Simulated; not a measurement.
# Cr6Ge2Se2, PBE: a self-consistent calculation at fixed positions

Program: an electronic-structure code (development build), plane waves with its own PAW datasets. The cell is a known structure type with other elements put in, at an estimated volume. It was generated, and needn't be a real material.

## Input

Lengths are in Å, energies in eV and positions fractional. Keys for the starting density, mixing and convergence are left out.

```yaml
crystal:
  lattice:
    - [5.898314, 0.0, 0.0]
    - [0.0, 5.898314, 0.0]
    - [0.0, 0.0, 4.402612]
  atoms:
    - { symbol: Cr, position: [0.2041, 0.7041, 0.0655] }
    - { symbol: Cr, position: [0.7041, 0.7959, 0.9345] }
    - { symbol: Cr, position: [0.7959, 0.2959, 0.0655] }
    - { symbol: Cr, position: [0.2959, 0.2041, 0.9345] }
    - { symbol: Ge, position: [0.0, 0.5, 0.548] }
    - { symbol: Ge, position: [0.5, 0.0, 0.452] }
    - { symbol: Cr, position: [0.0, 0.0, 0.5] }
    - { symbol: Cr, position: [0.5, 0.5, 0.5] }
    - { symbol: Se, position: [0.0, 0.0, 0.0] }
    - { symbol: Se, position: [0.5, 0.5, 0.0] }
kpoints:
  mp_grid: { grid: [3, 3, 4], shift: [0.0, 0.0, 0.5] }
magnetization:
  spin_polarized: false
scf:
  occupations: { method: cold, width: 0.0201 }
  lower_state_search: "off"
hamiltonian:
  pseudopotentials: { kind: paw }
  xc: pbe
basis:
  ecutwfc: 420
```

## Result

- Free energy: -39785.6969 eV per cell, -3978.5697 eV per atom (its zero depends on the PAW datasets)
- Energy extrapolated to zero smearing: -39785.6963 eV per cell
- Valence electrons: 144
- k-points at the start of the run: 6
- Spin: not polarised

Electrons near each atom are the smooth valence density's integral over a sphere (radii in Å: Cr 1.40, Ge 1.40, Se 1.40). The spheres may overlap, only waves up to 11 Å⁻¹ are summed, and the values aren't ionic charges.

| Atom | Electrons |
|---|---|
| Cr 1 | 13.86 |
| Cr 2 | 13.86 |
| Cr 3 | 13.86 |
| Cr 4 | 13.86 |
| Ge 5 | 12.78 |
| Ge 6 | 12.78 |
| Cr 7 | 13.63 |
| Cr 8 | 13.63 |
| Se 9 | 16.57 |
| Se 10 | 16.57 |

Long-wave Fourier components of the smooth valence density, as its integral over the cell times exp(-iG·r), in electrons:

| h k l | d, Å | Re | Im |
|---|---|---|---|
| 0 0 1 | 4.403 | 23.3 | 0.00 |
| 1 1 0 | 4.171 | 21.9 | 0.00 |
| 1 -1 0 | 4.171 | 21.9 | 0.00 |
| 0 1 1 | 3.528 | 0.00 | -1.45 |
| 0 1 -1 | 3.528 | 0.00 | 1.45 |
| 1 0 1 | 3.528 | 0.00 | 1.45 |
| 1 0 -1 | 3.528 | 0.00 | -1.45 |
| 1 1 1 | 3.028 | 18.7 | -14.0 |
| 1 1 -1 | 3.028 | 18.7 | 14.0 |
| 1 -1 1 | 3.028 | 18.7 | 14.0 |
| 1 -1 -1 | 3.028 | 18.7 | -14.0 |
| 0 2 0 | 2.949 | 28.0 | 0.00 |
| 2 0 0 | 2.949 | 28.0 | 0.00 |
| 1 2 0 | 2.638 | -17.9 | 0.00 |

This state isn't known to be the ground state.
